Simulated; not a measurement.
# RhC3H9, r2SCAN: a self-consistent calculation at fixed positions

Program: an electronic-structure code (development build), plane waves with its own PAW datasets. The system is an isolated atom, molecule or cluster in a periodic box.

## Input

Lengths are in Å, energies in eV and positions fractional. Keys for the starting density, mixing and convergence are left out.

```yaml
crystal:
  lattice:
    - [12.390769, 0.0, 0.0]
    - [0.0, 14.000195, 0.0]
    - [0.0, 0.0, 14.143177]
  atoms:
    - { symbol: Rh, position: [0.51989548, 0.514753402, 0.502474636] }
    - { symbol: C, position: [0.567877567, 0.36896912, 0.533173084] }
    - { symbol: H, position: [0.501210063, 0.322076775, 0.51988931] }
    - { symbol: H, position: [0.636088981, 0.347675906, 0.489208558] }
    - { symbol: H, position: [0.590343662, 0.362228024, 0.606862157] }
    - { symbol: C, position: [0.454315234, 0.603082628, 0.609463404] }
    - { symbol: H, position: [0.363911019, 0.595038614, 0.611892318] }
    - { symbol: H, position: [0.477970995, 0.581103474, 0.681179313] }
    - { symbol: H, position: [0.471911978, 0.677923225, 0.600560865] }
    - { symbol: C, position: [0.548839282, 0.574166724, 0.36248881] }
    - { symbol: H, position: [0.481097343, 0.558022991, 0.318820687] }
    - { symbol: H, position: [0.565693182, 0.650357032, 0.370123514] }
    - { symbol: H, position: [0.618991625, 0.541708193, 0.333247344] }
kpoints:
  mp_grid: { grid: [1, 1, 1], shift: [0.0, 0.0, 0.0] }
magnetization:
  spin_polarized: false
scf:
  occupations: { method: gaussian, width: 0.042 }
  lower_state_search: "off"
hamiltonian:
  pseudopotentials: { kind: paw }
  xc: r2scan
basis:
  ecutwfc: 500
```

## Result

- Free energy: -7310.8750 eV per cell, -562.3750 eV per atom (its zero depends on the PAW datasets)
- Energy extrapolated to zero smearing: -7310.8750 eV per cell
- Valence electrons: 38
- k-points at the start of the run: 1
- Spin: not polarised

Electrons near each atom are the smooth valence density's integral over a sphere (radii in Å: Rh 1.40, C 1.06, H 0.66). The spheres may overlap, only waves up to 11 Å⁻¹ are summed, and the values aren't ionic charges.

| Atom | Electrons |
|---|---|
| Rh 1 | 16.12 |
| C 2 | 4.36 |
| H 3 | 0.90 |
| H 4 | 0.87 |
| H 5 | 0.88 |
| C 6 | 4.33 |
| H 7 | 0.83 |
| H 8 | 0.86 |
| H 9 | 0.88 |
| C 10 | 4.38 |
| H 11 | 0.90 |
| H 12 | 0.86 |
| H 13 | 0.90 |

Long-wave Fourier components of the smooth valence density, as its integral over the cell times exp(-iG·r), in electrons:

| h k l | d, Å | Re | Im |
|---|---|---|---|
| 0 0 1 | 14.143 | -32.3 | 0.90 |
| 0 1 0 | 14.000 | -32.0 | 3.67 |
| 1 0 0 | 12.391 | -34.8 | 4.88 |
| 0 1 1 | 9.950 | 28.0 | -1.60 |
| 0 1 -1 | 9.950 | 26.6 | -1.53 |
| 1 0 1 | 9.320 | 32.0 | -5.18 |
| 1 0 -1 | 9.320 | 27.4 | -3.58 |
| 1 1 0 | 9.279 | 31.7 | -7.60 |
| 1 -1 0 | 9.279 | 27.3 | -0.29 |
| 1 1 1 | 7.758 | -29.9 | 7.18 |
| 1 1 -1 | 7.758 | -24.9 | 3.28 |
| 1 -1 1 | 7.758 | -24.6 | -0.11 |
| 1 -1 -1 | 7.758 | -21.9 | 3.68 |
| 0 0 2 | 7.072 | 19.8 | -3.03 |

This state isn't known to be the ground state.
